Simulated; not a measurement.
# Cl8Pa2, r2SCAN: a self-consistent calculation at fixed positions

Program: an electronic-structure code (development build), plane waves with its own PAW datasets. The cell matches entry 4031206 of the Crystallography Open Database, at 1.016 times its volume per atom.

## Input

Lengths are in Å, energies in eV and positions fractional. Keys for the starting density, mixing and convergence are left out.

```yaml
crystal:
  lattice:
    - [-4.210689, 4.210689, 3.760316]
    - [4.210689, -4.210689, 3.760316]
    - [4.210689, 4.210689, -3.760316]
  atoms:
    - { symbol: Cl, position: [0.352, 0.795, 0.557] }
    - { symbol: Cl, position: [0.795, 0.738, 0.443] }
    - { symbol: Cl, position: [0.738, 0.795, 0.943] }
    - { symbol: Cl, position: [0.795, 0.352, 0.057] }
    - { symbol: Cl, position: [0.648, 0.205, 0.443] }
    - { symbol: Cl, position: [0.205, 0.648, 0.943] }
    - { symbol: Cl, position: [0.262, 0.205, 0.057] }
    - { symbol: Cl, position: [0.205, 0.262, 0.557] }
    - { symbol: Pa, position: [0.125, 0.875, 0.25] }
    - { symbol: Pa, position: [0.875, 0.125, 0.75] }
kpoints:
  mp_grid: { grid: [3, 3, 3], shift: [0.5, 0.5, 0.5] }
magnetization:
  spin_polarized: false
scf:
  occupations: { method: fermi_dirac }
  lower_state_search: "off"
hamiltonian:
  pseudopotentials: { kind: paw }
  xc: r2scan
basis:
  ecutwfc: 500
```

## Result

- Free energy: -36004.8436 eV per cell, -3600.4844 eV per atom (its zero depends on the PAW datasets)
- Energy extrapolated to zero smearing: -36004.6070 eV per cell
- Valence electrons: 82
- k-points at the start of the run: 6
- Spin: not polarised

Electrons near each atom are the smooth valence density's integral over a sphere (radii in Å: Cl 1.28, Pa 1.40). The spheres may overlap, only waves up to 11 Å⁻¹ are summed, and the values aren't ionic charges.

| Atom | Electrons |
|---|---|
| Cl 1 | 6.26 |
| Cl 2 | 6.26 |
| Cl 3 | 6.26 |
| Cl 4 | 6.26 |
| Cl 5 | 6.26 |
| Cl 6 | 6.26 |
| Cl 7 | 6.26 |
| Cl 8 | 6.26 |
| Pa 9 | 9.57 |
| Pa 10 | 9.57 |

Long-wave Fourier components of the smooth valence density, as its integral over the cell times exp(-iG·r), in electrons:

| h k l | d, Å | Re | Im |
|---|---|---|---|
| 0 1 0 | 5.609 | 11.6 | 0.00 |
| 0 1 -1 | 5.609 | -11.6 | 0.00 |
| 1 0 0 | 5.609 | 11.6 | 0.00 |
| 1 0 -1 | 5.609 | 11.6 | 0.00 |
| 1 -1 1 | 4.211 | -19.1 | 0.00 |
| 1 -1 -1 | 4.211 | 19.1 | 0.00 |
| 0 1 1 | 3.368 | -0.97 | 0.00 |
| 0 1 -2 | 3.368 | 0.97 | 0.00 |
| 1 0 1 | 3.368 | 0.97 | 0.00 |
| 1 0 -2 | 3.368 | 0.97 | 0.00 |
| 1 -2 0 | 3.368 | 0.97 | 0.00 |
| 1 -2 1 | 3.368 | 0.97 | 0.00 |
| 2 -1 0 | 3.368 | 0.97 | 0.00 |
| 2 -1 -1 | 3.368 | -0.97 | 0.00 |

This state isn't known to be the ground state.
